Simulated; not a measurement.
# TlSe2Nb2, PBE: a self-consistent calculation at fixed positions

Program: an electronic-structure code (development build), plane waves with its own PAW datasets. The cell is a known structure type with other elements put in, at an estimated volume. It was generated, and needn't be a real material.

## Input

Lengths are in Å, energies in eV and positions fractional. Keys for the starting density, mixing and convergence are left out.

```yaml
crystal:
  lattice:
    - [0.0, 3.907756, 0.0]
    - [3.907756, 0.0, 0.0]
    - [1.953878, 1.953878, -6.853974]
  atoms:
    - { symbol: Tl, position: [0.0, 0.0, 0.0] }
    - { symbol: Se, position: [0.3537, 0.3537, 0.2926] }
    - { symbol: Se, position: [0.6463, 0.6463, 0.7074] }
    - { symbol: Nb, position: [0.75, 0.25, 0.5] }
    - { symbol: Nb, position: [0.25, 0.75, 0.5] }
kpoints:
  mp_grid: { grid: [5, 5, 3], shift: [0.5, 0.5, 0.0] }
magnetization:
  spin_polarized: false
scf:
  occupations: { method: fermi_dirac }
  lower_state_search: "off"
hamiltonian:
  pseudopotentials: { kind: paw }
  xc: pbe
basis:
  ecutwfc: 420
```

## Result

- Free energy: -31486.8227 eV per cell, -6297.3645 eV per atom (its zero depends on the PAW datasets)
- Energy extrapolated to zero smearing: -31486.7894 eV per cell
- Valence electrons: 71
- k-points at the start of the run: 24
- Spin: not polarised

Electrons near each atom are the smooth valence density's integral over a sphere (radii in Å: Tl 1.40, Se 1.40, Nb 1.40). The spheres may overlap, only waves up to 11 Å⁻¹ are summed, and the values aren't ionic charges.

| Atom | Electrons |
|---|---|
| Tl 1 | 11.14 |
| Se 2 | 15.64 |
| Se 3 | 15.64 |
| Nb 4 | 12.01 |
| Nb 5 | 12.01 |

Long-wave Fourier components of the smooth valence density, as its integral over the cell times exp(-iG·r), in electrons:

| h k l | d, Å | Re | Im |
|---|---|---|---|
| 0 0 1 | 6.854 | -19.2 | 0.00 |
| 0 1 0 | 3.758 | -6.52 | 0.00 |
| 1 0 0 | 3.758 | -6.52 | 0.00 |
| 0 1 1 | 3.758 | -6.52 | 0.00 |
| 1 0 1 | 3.758 | -6.52 | 0.00 |
| 0 0 2 | 3.427 | 3.36 | 0.00 |
| 0 1 -1 | 2.970 | 26.8 | 0.00 |
| 1 0 -1 | 2.970 | 26.8 | 0.00 |
| 0 1 2 | 2.970 | 26.8 | 0.00 |
| 1 0 2 | 2.970 | 26.8 | 0.00 |
| 1 1 1 | 2.763 | 14.7 | 0.00 |
| 1 -1 0 | 2.763 | 14.7 | 0.00 |
| 1 1 0 | 2.563 | 11.8 | 0.00 |
| 1 1 2 | 2.563 | 11.8 | 0.00 |

This state isn't known to be the ground state.
